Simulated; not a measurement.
# Sc4Pt6Si4, r2SCAN: a self-consistent calculation at fixed positions

Program: an electronic-structure code (development build), plane waves with its own PAW datasets. The cell is a slab in vacuum. It was generated, and needn't be a real material.

## Input

Lengths are in Å, energies in eV and positions fractional. Keys for the starting density, mixing and convergence are left out.

```yaml
crystal:
  lattice:
    - [7.651236, 0.0, 0.0]
    - [-0.350812, -8.711865, 0.0]
    - [0.0, 0.0, 20.08833932]
  atoms:
    - { symbol: Sc, position: [0.106734, 0.149586, 0.57686896] }
    - { symbol: Sc, position: [0.542373, 0.824251, 0.44722311] }
    - { symbol: Sc, position: [0.756531, 0.308196, 0.495502] }
    - { symbol: Sc, position: [0.897339, 0.653148, 0.53389723] }
    - { symbol: Pt, position: [0.10335, 0.405833, 0.46308457] }
    - { symbol: Pt, position: [0.551352, 0.574462, 0.56287614] }
    - { symbol: Pt, position: [0.468852, 0.07105, 0.55044669] }
    - { symbol: Pt, position: [0.176694, 0.91466, 0.48344874] }
    - { symbol: Pt, position: [0.84284, 0.998677, 0.51698316] }
    - { symbol: Pt, position: [0.466203, 0.500991, 0.42989016] }
    - { symbol: Si, position: [0.99714, 0.13338, 0.44688815] }
    - { symbol: Si, position: [0.911248, 0.834101, 0.42313105] }
    - { symbol: Si, position: [0.364466, 0.327508, 0.5244281] }
    - { symbol: Si, position: [0.278083, 0.637646, 0.49697059] }
kpoints:
  mp_grid: { grid: [3, 2, 1], shift: [0.5, 0.0, 0.0] }
magnetization:
  spin_polarized: false
scf:
  occupations: { method: fermi_dirac }
  lower_state_search: "off"
hamiltonian:
  pseudopotentials: { kind: paw }
  xc: r2scan
efield:
  axis: 3
  dipole_correction: true
  amplitude: 0.296
basis:
  ecutwfc: 500
```

## Result

- Free energy: -86337.5546 eV per cell, -6166.9682 eV per atom (its zero depends on the PAW datasets)
- Energy extrapolated to zero smearing: -86337.3782 eV per cell
- Valence electrons: 168
- k-points at the start of the run: 4
- Spin: not polarised

Electrons near each atom are the smooth valence density's integral over a sphere (radii in Å: Sc 1.40, Pt 1.40, Si 1.40). The spheres may overlap, only waves up to 11 Å⁻¹ are summed, and the values aren't ionic charges.

| Atom | Electrons |
|---|---|
| Sc 1 | 9.47 |
| Sc 2 | 9.30 |
| Sc 3 | 9.37 |
| Sc 4 | 9.33 |
| Pt 5 | 17.02 |
| Pt 6 | 16.89 |
| Pt 7 | 16.83 |
| Pt 8 | 17.04 |
| Pt 9 | 17.28 |
| Pt 10 | 17.01 |
| Si 11 | 3.83 |
| Si 12 | 3.31 |
| Si 13 | 3.40 |
| Si 14 | 3.55 |

Long-wave Fourier components of the smooth valence density, as its integral over the cell times exp(-iG·r), in electrons:

| h k l | d, Å | Re | Im |
|---|---|---|---|
| 0 0 1 | 20.088 | -158 | 1.46 |
| 0 0 2 | 10.044 | 131 | -2.92 |
| 0 1 0 | 8.712 | 1.89 | -0.42 |
| 0 1 1 | 7.993 | 0.60 | 8.46 |
| 0 1 -1 | 7.993 | -6.70 | -7.66 |
| 1 0 0 | 7.645 | -8.88 | -4.16 |
| 1 0 1 | 7.145 | 2.52 | 1.60 |
| 1 0 -1 | 7.145 | 10.8 | 5.49 |
| 0 0 3 | 6.696 | -94.3 | 4.15 |
| 0 1 2 | 6.581 | 0.14 | -14.8 |
| 0 1 -2 | 6.581 | 12.3 | 14.2 |
| 1 0 2 | 6.083 | 7.62 | 1.98 |
| 1 0 -2 | 6.083 | -8.83 | -5.61 |
| 1 -1 0 | 5.864 | 24.8 | 10.1 |

This state isn't known to be the ground state.
